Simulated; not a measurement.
# Os2Pt6, a composed functional: a self-consistent calculation at fixed positions

Program: an electronic-structure code (development build), plane waves with its own PAW datasets. The cell is a known structure type with other elements put in, then strained and with its atoms displaced. It was generated, and needn't be a real material.

## Input

Lengths are in Å, energies in eV and positions fractional. Keys for the starting density, mixing and convergence are left out.

```yaml
crystal:
  lattice:
    - [5.112846, -0.004297, -1.9e-05]
    - [-0.004297, 5.087071, 0.005488]
    - [-1.9e-05, 0.005488, 5.10669]
  atoms:
    - { symbol: Os, position: [0.035828, 0.018662, 0.998322] }
    - { symbol: Os, position: [0.497983, 0.558116, 0.537373] }
    - { symbol: Pt, position: [0.235559, 0.042382, 0.494936] }
    - { symbol: Pt, position: [0.501461, 0.79469, 0.006468] }
    - { symbol: Pt, position: [0.749842, 0.972868, 0.510837] }
    - { symbol: Pt, position: [0.508985, 0.228271, 0.992436] }
    - { symbol: Pt, position: [0.975574, 0.511511, 0.742182] }
    - { symbol: Pt, position: [0.000703, 0.459456, 0.229735] }
kpoints:
  mp_grid: { grid: [4, 4, 4], shift: [0.0, 0.5, 0.5] }
magnetization:
  spin_polarized: false
scf:
  occupations: { method: fermi_dirac }
  lower_state_search: "off"
hamiltonian:
  pseudopotentials: { kind: paw }
  xc: { exchange: b88, correlation: lda }
basis:
  ecutwfc: 420
```

## Result

- Free energy: -98945.9753 eV per cell, -12368.2469 eV per atom (its zero depends on the PAW datasets)
- Energy extrapolated to zero smearing: -98945.7742 eV per cell
- Valence electrons: 140
- k-points at the start of the run: 32
- Spin: not polarised

Electrons near each atom are the smooth valence density's integral over a sphere (radii in Å: Os 1.40, Pt 1.40). The spheres may overlap, only waves up to 11 Å⁻¹ are summed, and the values aren't ionic charges.

| Atom | Electrons |
|---|---|
| Os 1 | 14.76 |
| Os 2 | 14.67 |
| Pt 3 | 17.09 |
| Pt 4 | 17.32 |
| Pt 5 | 17.12 |
| Pt 6 | 17.28 |
| Pt 7 | 17.07 |
| Pt 8 | 17.06 |

Long-wave Fourier components of the smooth valence density, as its integral over the cell times exp(-iG·r), in electrons:

| h k l | d, Å | Re | Im |
|---|---|---|---|
| 1 0 0 | 5.113 | 0.86 | 0.18 |
| 0 0 1 | 5.107 | 1.54 | 3.90 |
| 0 1 0 | 5.087 | 6.69 | -1.41 |
| 1 0 -1 | 3.613 | -1.30 | 0.99 |
| 1 0 1 | 3.613 | -7.69 | -4.16 |
| 1 -1 0 | 3.609 | -3.20 | 3.57 |
| 0 1 1 | 3.608 | -4.08 | -6.88 |
| 1 1 0 | 3.603 | -13.6 | -10.9 |
| 0 1 -1 | 3.600 | 4.12 | -2.36 |
| 1 -1 -1 | 2.950 | -14.7 | -6.27 |
| 1 1 1 | 2.946 | -3.75 | 1.81 |
| 1 -1 1 | 2.945 | -6.23 | -2.49 |
| 1 1 -1 | 2.942 | 2.22 | -1.54 |
| 2 0 0 | 2.556 | 32.1 | -3.32 |

This state isn't known to be the ground state.
